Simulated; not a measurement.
# Si2, r2SCAN: a self-consistent calculation at fixed positions

Program: an electronic-structure code (development build), plane waves with its own PAW datasets. The system is an isolated atom, molecule or cluster in a periodic box.

## Input

Lengths are in Å, energies in eV and positions fractional. Keys for the starting density, mixing and convergence are left out.

```yaml
crystal:
  lattice:
    - [11.737235, 0.0, 0.0]
    - [0.0, 12.27991, 0.0]
    - [0.0, 0.0, 11.875558]
  atoms:
    - { symbol: Si, position: [0.525756, 0.60362, 0.109781] }
    - { symbol: Si, position: [0.735562, 0.713324, 0.215645] }
kpoints:
  mp_grid: { grid: [1, 1, 1], shift: [0.0, 0.0, 0.0] }
magnetization:
  spin_polarized: false
scf:
  occupations: { method: fermi_dirac }
  lower_state_search: "off"
hamiltonian:
  pseudopotentials: { kind: paw }
  xc: r2scan
basis:
  ecutwfc: 500
```

## Result

- Free energy: -1269.9188 eV per cell, -634.9594 eV per atom (its zero depends on the PAW datasets)
- Energy extrapolated to zero smearing: -1269.7757 eV per cell
- Valence electrons: 8
- k-points at the start of the run: 1
- Spin: not polarised

Electrons near each atom are the smooth valence density's integral over a sphere (radii in Å: Si 1.40). The spheres may overlap, only waves up to 11 Å⁻¹ are summed, and the values aren't ionic charges.

| Atom | Electrons |
|---|---|
| Si 1 | 2.53 |
| Si 2 | 2.53 |

Long-wave Fourier components of the smooth valence density, as its integral over the cell times exp(-iG·r), in electrons:

| h k l | d, Å | Re | Im |
|---|---|---|---|
| 0 1 0 | 12.280 | -3.76 | 5.80 |
| 0 0 1 | 11.876 | 3.60 | -5.89 |
| 1 0 0 | 11.737 | -3.92 | 4.21 |
| 0 1 1 | 8.537 | 2.26 | 4.71 |
| 0 1 -1 | 8.537 | -6.73 | -0.18 |
| 1 1 0 | 8.485 | -0.87 | -3.48 |
| 1 -1 0 | 8.485 | 6.28 | 1.11 |
| 1 0 1 | 8.348 | 0.98 | 3.50 |
| 1 0 -1 | 8.348 | -6.19 | -1.26 |
| 1 1 1 | 6.904 | -1.40 | -0.44 |
| 1 1 -1 | 6.904 | 3.36 | -3.42 |
| 1 -1 1 | 6.904 | 3.23 | -3.66 |
| 1 -1 -1 | 6.904 | 2.25 | 5.73 |
| 0 2 0 | 6.140 | -1.80 | -4.02 |

This state isn't known to be the ground state.
